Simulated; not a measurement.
# Hg2Os2, a composed functional: a self-consistent calculation at fixed positions

Program: an electronic-structure code (development build), plane waves with its own PAW datasets. The cell is a known structure type with other elements put in, at an estimated volume. It was generated, and needn't be a real material.

## Input

Lengths are in Å, energies in eV and positions fractional. Keys for the starting density, mixing and convergence are left out.

```yaml
crystal:
  lattice:
    - [3.80802063, 0.0, 0.0]
    - [-1.90401032, 3.29784376, 0.0]
    - [0.0, 0.0, 5.30815043]
  atoms:
    - { symbol: Hg, position: [0.3333, 0.6667, 0.25] }
    - { symbol: Hg, position: [0.6666, 0.3333, 0.75] }
    - { symbol: Os, position: [0.0, 0.0, 0.0] }
    - { symbol: Os, position: [0.0, 0.0, 0.5] }
kpoints:
  mp_grid: { grid: [6, 6, 4], shift: [0.0, 0.0, 0.5] }
magnetization:
  spin_polarized: false
scf:
  occupations: { method: fermi_dirac, width: 0.0241 }
  lower_state_search: "off"
hamiltonian:
  pseudopotentials: { kind: paw }
  xc:
    exchange: { pbe: { weight: 1.0, kappa: 0.701, mu: 0.2798 } }
    correlation: pbesol
basis:
  ecutwfc: 420
```

## Result

- Free energy: -50795.2685 eV per cell, -12698.8171 eV per atom (its zero depends on the PAW datasets)
- Energy extrapolated to zero smearing: -50795.2617 eV per cell
- Valence electrons: 72
- k-points at the start of the run: 26
- Spin: not polarised

Electrons near each atom are the smooth valence density's integral over a sphere (radii in Å: Hg 1.40, Os 1.40). The spheres may overlap, only waves up to 11 Å⁻¹ are summed, and the values aren't ionic charges.

| Atom | Electrons |
|---|---|
| Hg 1 | 19.20 |
| Hg 2 | 19.20 |
| Os 3 | 15.22 |
| Os 4 | 15.22 |

Long-wave Fourier components of the smooth valence density, as its integral over the cell times exp(-iG·r), in electrons:

| h k l | d, Å | Re | Im |
|---|---|---|---|
| 0 1 0 | 3.298 | 6.52 | 0.00 |
| 1 -1 0 | 3.298 | 6.52 | 0.00 |
| 1 0 0 | 3.298 | 6.52 | 0.00 |
| 0 1 1 | 2.801 | 20.3 | 0.00 |
| 0 1 -1 | 2.801 | -20.3 | 0.00 |
| 1 0 1 | 2.801 | -20.3 | -0.01 |
| 1 0 -1 | 2.801 | 20.3 | 0.01 |
| 1 -1 1 | 2.801 | 20.3 | 0.01 |
| 1 -1 -1 | 2.801 | -20.3 | -0.01 |
| 0 0 2 | 2.654 | -6.36 | 0.00 |
| 0 1 2 | 2.068 | 19.0 | 0.00 |
| 0 1 -2 | 2.068 | 19.0 | 0.00 |
| 1 -1 2 | 2.068 | 19.0 | 0.00 |
| 1 -1 -2 | 2.068 | 19.0 | 0.00 |

This state isn't known to be the ground state.
